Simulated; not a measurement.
# Pt3Er4Ge8, a composed functional: a self-consistent calculation at fixed positions

Program: an electronic-structure code (development build), plane waves with its own PAW datasets. The cell is a crystal's, with a point defect. It was generated, and needn't be a real material.

## Input

Lengths are in Å, energies in eV and positions fractional. Keys for the starting density, mixing and convergence are left out.

```yaml
crystal:
  lattice:
    - [0.047165, 0.208321, 8.322814]
    - [4.278329, 0.124125, 0.023266]
    - [2.350876, 8.442728, -3.954969]
  atoms:
    - { symbol: Pt, position: [0.396087, 0.350246, 0.292107] }
    - { symbol: Pt, position: [0.114399, 0.638542, 0.708535] }
    - { symbol: Pt, position: [0.604202, 0.642109, 0.710172] }
    - { symbol: Er, position: [0.68642, 0.812244, 0.373067] }
    - { symbol: Er, position: [0.310893, 0.190868, 0.630215] }
    - { symbol: Ge, position: [0.582086, 0.408737, 0.166836] }
    - { symbol: Ge, position: [0.415059, 0.582308, 0.831542] }
    - { symbol: Ge, position: [0.07725, 0.427954, 0.146739] }
    - { symbol: Ge, position: [0.925074, 0.577677, 0.851329] }
    - { symbol: Er, position: [0.25921, 0.998429, 0.000229] }
    - { symbol: Er, position: [0.739492, 0.996074, 0.999729] }
    - { symbol: Ge, position: [0.638393, 0.203802, 0.58444] }
    - { symbol: Ge, position: [0.047003, 0.785026, 0.421605] }
    - { symbol: Ge, position: [0.366829, 0.792355, 0.41974] }
    - { symbol: Ge, position: [0.947332, 0.203142, 0.580097] }
kpoints:
  mp_grid: { grid: [3, 5, 2], shift: [0.0, 0.5, 0.0] }
magnetization:
  spin_polarized: false
scf:
  occupations: { method: fermi_dirac }
  lower_state_search: "off"
hamiltonian:
  pseudopotentials: { kind: paw }
  xc: { exchange: { rpbe: 0.5, rpw86: 0.5 }, correlation: lda }
basis:
  ecutwfc: 420
```

## Result

- Free energy: -121598.3959 eV per cell, -8106.5597 eV per atom (its zero depends on the PAW datasets)
- Energy extrapolated to zero smearing: -121597.3113 eV per cell
- Valence electrons: 254
- k-points at the start of the run: 16
- Spin: not polarised

Electrons near each atom are the smooth valence density's integral over a sphere (radii in Å: Pt 1.40, Er 1.40, Ge 1.40). The spheres may overlap, only waves up to 11 Å⁻¹ are summed, and the values aren't ionic charges.

| Atom | Electrons |
|---|---|
| Pt 1 | 17.41 |
| Pt 2 | 17.44 |
| Pt 3 | 17.42 |
| Er 4 | 20.20 |
| Er 5 | 20.26 |
| Ge 6 | 13.32 |
| Ge 7 | 13.64 |
| Ge 8 | 12.98 |
| Ge 9 | 13.18 |
| Er 10 | 20.00 |
| Er 11 | 19.98 |
| Ge 12 | 13.24 |
| Ge 13 | 13.01 |
| Ge 14 | 13.24 |
| Ge 15 | 13.13 |

Long-wave Fourier components of the smooth valence density, as its integral over the cell times exp(-iG·r), in electrons:

| h k l | d, Å | Re | Im |
|---|---|---|---|
| 0 0 1 | 8.467 | -17.4 | 17.2 |
| 1 0 0 | 7.609 | -23.6 | -10.7 |
| 1 0 -1 | 7.328 | 1.05 | -10.2 |
| 1 0 1 | 4.777 | 12.4 | 12.6 |
| 1 0 -2 | 4.571 | 26.1 | 14.5 |
| 0 0 2 | 4.234 | 2.85 | -7.14 |
| 0 1 1 | 4.200 | -5.25 | -11.5 |
| 2 0 -1 | 4.158 | -13.6 | 1.89 |
| 0 1 0 | 4.089 | -5.74 | 10.5 |
| 1 1 0 | 3.815 | -11.6 | 15.0 |
| 2 0 0 | 3.804 | -9.68 | -12.9 |
| 1 -1 -1 | 3.787 | -9.27 | 11.0 |
| 2 0 -2 | 3.664 | -3.40 | 10.3 |
| 1 1 1 | 3.576 | 9.74 | -1.98 |

This state isn't known to be the ground state.
